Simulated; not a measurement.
# CaTiO3, HSE06: a self-consistent calculation at fixed positions

Program: an electronic-structure code (development build), plane waves with its own PAW datasets. The cell matches entry 1011210 of the Crystallography Open Database, at 1.003 times its volume per atom.

## Input

Lengths are in Å, energies in eV and positions fractional. Keys for the starting density, mixing and convergence are left out.

```yaml
crystal:
  lattice:
    - [2.65382636, 2.68586048, 0.0]
    - [2.65382636, -2.68586048, 0.0]
    - [0.0, 0.0, -3.78102685]
  atoms:
    - { symbol: Ca, position: [0.5, 0.5, 0.0] }
    - { symbol: Ti, position: [0.0, 0.0, 0.5], spin: 1.0 }
    - { symbol: O, position: [0.0, 0.0, 0.0] }
    - { symbol: O, position: [0.5, 0.0, 0.5] }
    - { symbol: O, position: [0.0, 0.5, 0.5] }
kpoints:
  mp_grid: { grid: [3, 3, 3], shift: [0, 0, 0] }
magnetization:
  spin_polarized: true
scf:
  occupations: { method: fermi_dirac }
hamiltonian:
  pseudopotentials: { kind: paw }
  xc: hse06
basis:
  ecutwfc: 420
```

## Result

The hybrid ran on the mesh above. Its free energy and density were then corrected to a 5×5×5 mesh, by adding the change that a PBE run showed between the two meshes.

- Free energy: -6026.6891 eV per cell, -1205.3378 eV per atom (its zero depends on the PAW datasets)
- Valence electrons: 40
- k-points at the start of the run: 8
- Spin: collinear, with every site's spin moment under 0.01 μB

Electrons near each atom are the smooth valence density's integral over a sphere (radii in Å: Ca 1.40, Ti 1.40, O 0.95). The spheres may overlap, only waves up to 11 Å⁻¹ are summed, and the values aren't ionic charges.

| Atom | Electrons |
|---|---|
| Ca 1 | 8.37 |
| Ti 2 | 12.67 |
| O 3 | 5.84 |
| O 4 | 5.84 |
| O 5 | 5.84 |

Long-wave Fourier components of the smooth valence density, as its integral over the cell times exp(-iG·r), in electrons:

| h k l | d, Å | Re | Im |
|---|---|---|---|
| 0 0 1 | 3.781 | -6.83 | 0.00 |
| 0 1 0 | 3.776 | 6.83 | 0.00 |
| 1 0 0 | 3.776 | 6.83 | 0.00 |
| 1 -1 0 | 2.686 | 7.33 | 0.00 |
| 0 1 1 | 2.672 | -7.29 | 0.00 |
| 0 1 -1 | 2.672 | -7.29 | 0.00 |
| 1 0 1 | 2.672 | -7.29 | 0.00 |
| 1 0 -1 | 2.672 | -7.29 | 0.00 |
| 1 1 0 | 2.654 | 7.25 | 0.00 |
| 1 -1 1 | 2.190 | 9.13 | 0.00 |
| 1 -1 -1 | 2.190 | 9.13 | 0.00 |
| 1 1 1 | 2.172 | 9.02 | 0.00 |
| 1 1 -1 | 2.172 | 9.02 | 0.00 |
| 0 0 2 | 1.891 | 16.1 | 0.00 |

This state isn't known to be the ground state. A hybrid can settle in a wrong state on a partly filled d or f shell, so these values are doubtful.
